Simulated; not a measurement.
# Tl2S4Cr2, r2SCAN: a self-consistent calculation at fixed positions

Program: an electronic-structure code (development build), plane waves with its own PAW datasets. The cell matches entry 1530653 of the Crystallography Open Database, at 1.022 times its volume per atom.

## Input

Lengths are in Å, energies in eV and positions fractional. Keys for the starting density, mixing and convergence are left out.

```yaml
crystal:
  lattice:
    - [0.0, 2.05775218, 14.72131054]
    - [3.56414048, 0.0, 0.0]
    - [0.0, -2.05776225, 7.36065527]
  atoms:
    - { symbol: Tl, position: [0.1667, 0.0, 0.1667] }
    - { symbol: Tl, position: [0.6667, 0.5, 0.1667] }
    - { symbol: S, position: [0.39, 0.0, 0.39] }
    - { symbol: S, position: [0.89, 0.5, 0.39] }
    - { symbol: Cr, position: [0.0, 0.0, 0.0], spin: -2.0 }
    - { symbol: Cr, position: [0.5, 0.5, 0.0], spin: -2.0 }
    - { symbol: S, position: [0.11, 0.5, 0.61] }
    - { symbol: S, position: [0.61, 0.0, 0.61] }
kpoints:
  mp_grid: { grid: [3, 5, 6], shift: [0.5, 0.5, 0.0] }
magnetization:
  spin_polarized: true
scf:
  occupations: { method: fermi_dirac, width: 0.0707 }
  lower_state_search: "off"
hamiltonian:
  pseudopotentials: { kind: paw }
  xc: r2scan
basis:
  ecutwfc: 500
```

## Result

- Free energy: -33312.5504 eV per cell, -4164.0688 eV per atom (its zero depends on the PAW datasets)
- Valence electrons: 78
- Spin: collinear
- Total spin moment of the cell: about -6.0 μB

Electrons near each atom are the smooth valence density's integral over a sphere (radii in Å: Tl 1.40, S 1.32, Cr 1.40). The spheres may overlap, only waves up to 11 Å⁻¹ are summed, and the values aren't ionic charges. The spin moments are the program's own, from other spheres that don't overlap.

| Atom | Electrons | Spin moment, μB |
|---|---|---|
| Tl 1 | 11.18 | -0.01 |
| Tl 2 | 11.18 | -0.01 |
| S 3 | 5.45 | 0.06 |
| S 4 | 5.45 | 0.06 |
| Cr 5 | 13.39 | -2.77 |
| Cr 6 | 13.39 | -2.77 |
| S 7 | 5.45 | 0.05 |
| S 8 | 5.45 | 0.05 |

Long-wave Fourier components of the smooth valence density, as the integral over the cell of the density times exp(-iG·r), in electrons:

| h k l | d, Å | Re | Im |
|---|---|---|---|
| 2 0 1 | 7.361 | 13.1 | 0.02 |
| 4 0 2 | 3.680 | 29.8 | -0.03 |
| 0 0 1 | 3.057 | 17.5 | -12.3 |
| 1 1 0 | 3.057 | 17.5 | -12.3 |
| 1 -1 0 | 3.057 | 17.5 | -12.3 |
| 2 0 0 | 2.973 | 13.7 | -11.9 |
| 1 1 1 | 2.973 | 13.7 | -11.9 |
| 1 -1 1 | 2.973 | 13.7 | -11.9 |
| 2 0 2 | 2.694 | 3.21 | 10.7 |
| 3 1 1 | 2.694 | 3.21 | 10.7 |
| 3 -1 1 | 2.694 | 3.21 | 10.7 |
| 4 0 1 | 2.530 | 29.2 | 9.83 |
| 3 1 2 | 2.530 | 29.2 | 9.83 |
| 3 -1 2 | 2.530 | 29.2 | 9.83 |

This state isn't known to be the ground state.
